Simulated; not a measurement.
# Ba2Ti2O6, r2SCAN +U: a self-consistent calculation at fixed positions

Program: an electronic-structure code (development build), plane waves with its own PAW datasets. The cell matches entry 2100860 of the Crystallography Open Database, at 1.002 times its volume per atom.

## Input

Lengths are in Å, energies in eV and positions fractional. Keys for the starting density, mixing and convergence are left out.

```yaml
crystal:
  lattice:
    - [8.00370243, 0.0, 0.0]
    - [0.0, 4.00185122, 0.0]
    - [0.0, 0.0, 4.02006055]
  atoms:
    - { symbol: Ba, position: [0.0, 0.0, 0.0] }
    - { symbol: Ba, position: [0.5, 0.0, 0.0] }
    - { symbol: Ti, position: [0.25, 0.5, 0.5] }
    - { symbol: Ti, position: [0.75, 0.5, 0.5] }
    - { symbol: O, position: [0.25, 0.5, 0.0] }
    - { symbol: O, position: [0.75, 0.5, 0.0] }
    - { symbol: O, position: [0.25, 0.0, 0.5] }
    - { symbol: O, position: [0.75, 0.0, 0.5] }
    - { symbol: O, position: [0.0, 0.5, 0.5] }
    - { symbol: O, position: [0.5, 0.5, 0.5] }
kpoints:
  mp_grid: { grid: [3, 5, 5], shift: [0.5, 0.5, 0.5] }
magnetization:
  spin_polarized: false
scf:
  occupations: { method: fermi_dirac }
hamiltonian:
  pseudopotentials: { kind: paw }
  xc: r2scan
  hubbard:
    projectors: all-electron-ortho-atomic
    sites: [{ species: Ti, l: d, u_eff: 6.71 }]
basis:
  ecutwfc: 500
```

## Result

- Free energy: -20356.5713 eV per cell, -2035.6571 eV per atom (its zero depends on the PAW datasets)
- Energy extrapolated to zero smearing: -20356.5713 eV per cell
- Valence electrons: 80
- k-points at the start of the run: 18
- Spin: not polarised

Electrons near each atom are the smooth valence density's integral over a sphere (radii in Å: Ba 1.40, Ti 1.40, O 0.95). The spheres may overlap, only waves up to 11 Å⁻¹ are summed, and the values aren't ionic charges.

| Atom | Electrons |
|---|---|
| Ba 1 | 7.45 |
| Ba 2 | 7.45 |
| Ti 3 | 11.42 |
| Ti 4 | 11.42 |
| O 5 | 5.78 |
| O 6 | 5.78 |
| O 7 | 5.78 |
| O 8 | 5.78 |
| O 9 | 5.78 |
| O 10 | 5.78 |

Eigenvalues of the Hubbard occupation matrices (for one spin):

- Ti 3 3d: 0.14 0.14 0.14 0.28 0.29
- Ti 4 3d: 0.14 0.14 0.14 0.28 0.29

Long-wave Fourier components of the smooth valence density, as its integral over the cell times exp(-iG·r), in electrons:

| h k l | d, Å | Re | Im |
|---|---|---|---|
| 0 0 1 | 4.020 | -16.8 | 0.00 |
| 0 1 0 | 4.002 | -16.8 | 0.00 |
| 2 0 0 | 4.002 | -16.8 | 0.00 |
| 0 1 1 | 2.836 | 10.7 | 0.00 |
| 0 1 -1 | 2.836 | 10.7 | 0.00 |
| 2 0 1 | 2.836 | 10.7 | 0.00 |
| 2 0 -1 | 2.836 | 10.7 | 0.00 |
| 2 1 0 | 2.830 | 10.6 | 0.00 |
| 2 -1 0 | 2.830 | 10.6 | 0.00 |
| 2 1 1 | 2.314 | 14.6 | 0.00 |
| 2 1 -1 | 2.314 | 14.6 | 0.00 |
| 2 -1 1 | 2.314 | 14.6 | 0.00 |
| 2 -1 -1 | 2.314 | 14.6 | 0.00 |
| 0 0 2 | 2.010 | 29.9 | 0.00 |

This state isn't known to be the ground state.
